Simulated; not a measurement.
# O4H4Li4, PBE: a self-consistent calculation at fixed positions

Program: an electronic-structure code (development build), plane waves with its own PAW datasets. The cell is disordered. It was generated, and needn't be a real material.

## Input

Lengths are in Å, energies in eV and positions fractional. Keys for the starting density, mixing and convergence are left out.

```yaml
crystal:
  lattice:
    - [4.498638, 0.346995, -0.17766]
    - [-0.472162, 4.752537, 0.424686]
    - [0.611336, -0.240911, 5.086367]
  atoms:
    - { symbol: O, position: [0.685226, 0.439643, 0.542887] }
    - { symbol: O, position: [0.223445, 0.769553, 0.786891] }
    - { symbol: O, position: [0.463637, 0.80927, 0.164308] }
    - { symbol: O, position: [0.438191, 0.228963, 0.018574] }
    - { symbol: H, position: [0.878226, 0.696336, 0.808177] }
    - { symbol: H, position: [0.227727, 0.441227, 0.752271] }
    - { symbol: H, position: [0.696787, 0.263193, 0.26711] }
    - { symbol: H, position: [0.363559, 0.581425, 0.546284] }
    - { symbol: Li, position: [0.649982, 0.913992, 0.553733] }
    - { symbol: Li, position: [0.171474, 0.195516, 0.43074] }
    - { symbol: Li, position: [0.98149, 0.649976, 0.181703] }
    - { symbol: Li, position: [0.940899, 0.155434, 0.937866] }
kpoints:
  mp_grid: { grid: [4, 4, 4], shift: [0.0, 0.5, 0.5] }
magnetization:
  spin_polarized: false
scf:
  occupations: { method: fermi_dirac }
  lower_state_search: "off"
hamiltonian:
  pseudopotentials: { kind: paw }
  xc: pbe
basis:
  ecutwfc: 420
```

## Result

- Free energy: -3142.5300 eV per cell, -261.8775 eV per atom (its zero depends on the PAW datasets)
- Energy extrapolated to zero smearing: -3142.4818 eV per cell
- Valence electrons: 40
- k-points at the start of the run: 32
- Spin: not polarised

Electrons near each atom are the smooth valence density's integral over a sphere (radii in Å: O 0.95, H 0.66, Li 1.40). The spheres may overlap, only waves up to 11 Å⁻¹ are summed, and the values aren't ionic charges.

| Atom | Electrons |
|---|---|
| O 1 | 5.41 |
| O 2 | 5.40 |
| O 3 | 5.33 |
| O 4 | 5.32 |
| H 5 | 0.48 |
| H 6 | 0.51 |
| H 7 | 0.49 |
| H 8 | 0.48 |
| Li 9 | 2.70 |
| Li 10 | 2.54 |
| Li 11 | 2.63 |
| Li 12 | 2.65 |

Long-wave Fourier components of the smooth valence density, as its integral over the cell times exp(-iG·r), in electrons:

| h k l | d, Å | Re | Im |
|---|---|---|---|
| 0 0 1 | 5.111 | 2.56 | 0.92 |
| 0 1 0 | 4.791 | -0.84 | 2.05 |
| 1 0 0 | 4.501 | -7.60 | -2.71 |
| 0 1 1 | 3.552 | 3.96 | -1.16 |
| 1 0 1 | 3.515 | 0.48 | -2.75 |
| 0 1 -1 | 3.442 | 5.63 | 1.58 |
| 1 -1 0 | 3.327 | -4.72 | -4.00 |
| 1 0 -1 | 3.256 | -3.32 | -9.74 |
| 1 1 0 | 3.236 | 2.45 | -2.89 |
| 1 1 1 | 2.834 | -3.92 | 10.7 |
| 1 -1 1 | 2.834 | -0.54 | -0.95 |
| 1 -1 -1 | 2.745 | -4.34 | 1.01 |
| 1 1 -1 | 2.644 | 1.00 | -1.63 |
| 0 0 2 | 2.556 | 3.33 | -4.25 |

This state isn't known to be the ground state.
